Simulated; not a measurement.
# Te2Ho2, PBE: a self-consistent calculation at fixed positions

Program: an electronic-structure code (development build), plane waves with its own PAW datasets. The cell matches entry 1539383 of the Crystallography Open Database, at 0.978 times its volume per atom.

## Input

Lengths are in Å, energies in eV and positions fractional. Keys for the starting density, mixing and convergence are left out.

```yaml
crystal:
  lattice:
    - [3.02232201, 3.02232201, 6.04464401]
    - [-3.02232201, 3.02232201, 0.0]
    - [3.02232201, 3.02232201, 0.0]
  atoms:
    - { symbol: Te, position: [0.0, 0.5, 0.5] }
    - { symbol: Te, position: [0.5, 0.0, 0.5] }
    - { symbol: Ho, position: [0.0, 0.0, 0.0], spin: 4.0 }
    - { symbol: Ho, position: [0.5, 0.5, 0.0], spin: -4.0 }
kpoints:
  mp_grid: { grid: [3, 4, 5], shift: [0.0, 0.0, 0.0] }
magnetization:
  spin_polarized: true
scf:
  occupations: { method: tetrahedron }
hamiltonian:
  pseudopotentials: { kind: paw }
  xc: pbe
basis:
  ecutwfc: 420
```

## Result

- Free energy: -36604.3927 eV per cell, -9151.0982 eV per atom (its zero depends on the PAW datasets)
- Valence electrons: 74
- k-points at the start of the run: 31 (the crystal's symmetry wasn't imposed)
- Spin: collinear
- Total spin moment of the cell: about 0.0 μB

Electrons near each atom are the smooth valence density's integral over a sphere (radii in Å: Te 1.40, Ho 1.40). The spheres may overlap, only waves up to 11 Å⁻¹ are summed, and the values aren't ionic charges. The spin moments are the program's own, from other spheres that don't overlap.

| Atom | Electrons | Spin moment, μB |
|---|---|---|
| Te 1 | 14.35 | 0.00 |
| Te 2 | 14.35 | 0.00 |
| Ho 3 | 19.00 | 3.33 |
| Ho 4 | 19.00 | -3.33 |

Long-wave Fourier components of the smooth valence density, as its integral over the cell times exp(-iG·r), in electrons:

| h k l | d, Å | Re | Im |
|---|---|---|---|
| 0 0 1 | 3.490 | 8.47 | 0.00 |
| 1 1 0 | 3.490 | 8.48 | 0.00 |
| 1 -1 0 | 3.490 | 8.48 | 0.00 |
| 2 0 1 | 3.490 | 8.48 | 0.00 |
| 1 1 1 | 3.022 | 46.2 | 0.00 |
| 1 -1 1 | 3.022 | 46.2 | 0.00 |
| 2 0 0 | 3.022 | 46.2 | 0.00 |
| 0 2 0 | 2.137 | 33.4 | 0.00 |
| 2 0 2 | 2.137 | 33.4 | 0.00 |
| 1 1 -1 | 2.137 | 33.4 | 0.00 |
| 1 -1 -1 | 2.137 | 33.4 | 0.00 |
| 3 1 1 | 2.137 | 33.4 | 0.00 |
| 3 -1 1 | 2.137 | 33.4 | 0.00 |
| 3 1 2 | 1.823 | 6.36 | 0.00 |

This state isn't known to be the ground state. An open f shell has many self-consistent states, and a run often ends in a higher one.
